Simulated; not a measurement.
# Rb, LDA: a self-consistent calculation at fixed positions

Program: an electronic-structure code (development build), plane waves with its own PAW datasets. The system is an isolated atom, molecule or cluster in a periodic box.

## Input

Lengths are in Å, energies in eV and positions fractional. Keys for the starting density, mixing and convergence are left out.

```yaml
crystal:
  lattice:
    - [8.920247, 0.0, 0.0]
    - [0.0, 10.357373, 0.0]
    - [0.0, 0.0, 11.037117]
  atoms:
    - { symbol: Rb, position: [0.993181, 0.288211, 0.927567] }
kpoints:
  mp_grid: { grid: [1, 1, 1], shift: [0.0, 0.0, 0.0] }
magnetization:
  spin_polarized: false
scf:
  occupations: { method: methfessel_paxton, width: 0.021 }
  lower_state_search: "off"
hamiltonian:
  pseudopotentials: { kind: paw }
  xc: lda
basis:
  ecutwfc: 420
```

## Result

- Free energy: -3169.8281 eV per cell, -3169.8281 eV per atom (its zero depends on the PAW datasets)
- Energy extrapolated to zero smearing: -3169.8266 eV per cell
- Valence electrons: 9
- k-points at the start of the run: 1
- Spin: not polarised

Electrons near each atom are the smooth valence density's integral over a sphere (radii in Å: Rb 1.40). The spheres may overlap, only waves up to 11 Å⁻¹ are summed, and the values aren't ionic charges.

| Atom | Electrons |
|---|---|
| Rb 1 | 7.41 |

Long-wave Fourier components of the smooth valence density, as its integral over the cell times exp(-iG·r), in electrons:

| h k l | d, Å | Re | Im |
|---|---|---|---|
| 0 0 1 | 11.037 | 7.40 | 3.62 |
| 0 1 0 | 10.357 | -1.93 | -7.90 |
| 1 0 0 | 8.920 | 7.83 | 0.34 |
| 0 1 1 | 7.553 | 1.61 | -7.39 |
| 0 1 -1 | 7.553 | -4.84 | -5.81 |
| 1 0 1 | 6.938 | 6.44 | 3.50 |
| 1 0 -1 | 6.938 | 6.72 | -2.94 |
| 1 1 0 | 6.759 | -1.42 | -7.12 |
| 1 -1 0 | 6.759 | -2.03 | 6.98 |
| 1 1 1 | 5.764 | 1.75 | -6.62 |
| 1 1 -1 | 5.764 | -4.15 | -5.44 |
| 1 -1 1 | 5.764 | -4.60 | 5.06 |
| 1 -1 -1 | 5.764 | 1.17 | 6.74 |
| 0 0 2 | 5.519 | 4.14 | 5.33 |

This state isn't known to be the ground state.
